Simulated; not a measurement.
# O2Br3Li7Hg2Pb2, r2SCAN: a self-consistent calculation at fixed positions

Program: an electronic-structure code (development build), plane waves with its own PAW datasets. The cell is a stack of two films. It was generated, and needn't be a real material.

## Input

Lengths are in Å, energies in eV and positions fractional. Keys for the starting density, mixing and convergence are left out.

```yaml
crystal:
  lattice:
    - [3.978719, 0.006926, -0.054913]
    - [0.006926, 3.949502, 0.032715]
    - [-0.262138, 0.156175, 19.062407]
  atoms:
    - { symbol: O, position: [0.26706, 0.099858, 0.184667] }
    - { symbol: O, position: [0.248573, 0.103728, 0.401492] }
    - { symbol: Br, position: [0.754968, 0.613846, 0.514159] }
    - { symbol: Br, position: [0.748952, 0.59217, 0.076733] }
    - { symbol: Li, position: [0.759495, 0.108981, 0.185714] }
    - { symbol: Li, position: [0.245933, 0.605623, 0.183968] }
    - { symbol: Li, position: [0.762644, 0.103655, 0.403125] }
    - { symbol: Li, position: [0.25974, 0.601685, 0.404126] }
    - { symbol: Li, position: [0.249027, 0.091919, 0.294402] }
    - { symbol: Br, position: [0.746027, 0.607316, 0.29295] }
    - { symbol: Li, position: [0.243005, 0.090988, 0.072916] }
    - { symbol: Li, position: [0.261827, 0.101819, 0.513001] }
    - { symbol: Hg, position: [0.867617, 0.822947, 0.749186] }
    - { symbol: Hg, position: [0.879279, 0.829946, 0.947068] }
    - { symbol: Pb, position: [0.375023, 0.310249, 0.649839] }
    - { symbol: Pb, position: [0.387858, 0.319497, 0.848863] }
kpoints:
  mp_grid: { grid: [5, 5, 1], shift: [0.0, 0.0, 0.5] }
magnetization:
  spin_polarized: false
scf:
  occupations: { method: methfessel_paxton, width: 0.1373 }
  lower_state_search: "off"
hamiltonian:
  pseudopotentials: { kind: paw }
  xc: r2scan
basis:
  ecutwfc: 500
```

## Result

- Free energy: -62463.2761 eV per cell, -3903.9548 eV per atom (its zero depends on the PAW datasets)
- Energy extrapolated to zero smearing: -62463.2777 eV per cell
- Valence electrons: 122
- k-points at the start of the run: 13
- Spin: not polarised

Electrons near each atom are the smooth valence density's integral over a sphere (radii in Å: O 0.95, Br 1.40, Li 1.40, Hg 1.40, Pb 1.40). The spheres may overlap, only waves up to 11 Å⁻¹ are summed, and the values aren't ionic charges.

| Atom | Electrons |
|---|---|
| O 1 | 5.68 |
| O 2 | 5.69 |
| Br 3 | 6.14 |
| Br 4 | 6.19 |
| Li 5 | 3.11 |
| Li 6 | 3.14 |
| Li 7 | 3.10 |
| Li 8 | 3.12 |
| Li 9 | 2.93 |
| Br 10 | 6.18 |
| Li 11 | 2.61 |
| Li 12 | 2.70 |
| Hg 13 | 18.52 |
| Hg 14 | 18.58 |
| Pb 15 | 11.90 |
| Pb 16 | 11.88 |

Long-wave Fourier components of the smooth valence density, as its integral over the cell times exp(-iG·r), in electrons:

| h k l | d, Å | Re | Im |
|---|---|---|---|
| 0 0 1 | 19.055 | 9.80 | 17.7 |
| 0 0 2 | 9.527 | -9.72 | 9.60 |
| 0 0 3 | 6.352 | 1.65 | -3.00 |
| 0 0 4 | 4.764 | 2.52 | 17.1 |
| 1 0 0 | 3.978 | 6.94 | 4.50 |
| 0 1 0 | 3.949 | 10.2 | 7.18 |
| 1 0 -1 | 3.915 | 19.2 | 8.60 |
| 0 1 1 | 3.880 | -1.73 | 11.7 |
| 1 0 1 | 3.872 | 0.51 | 14.3 |
| 0 1 -1 | 3.854 | 11.9 | 14.3 |
| 0 0 5 | 3.811 | 0.43 | 11.8 |
| 1 0 -2 | 3.707 | 7.51 | -2.28 |
| 0 1 2 | 3.670 | -7.84 | 9.61 |
| 1 0 2 | 3.635 | -1.36 | 10.1 |

This state isn't known to be the ground state.
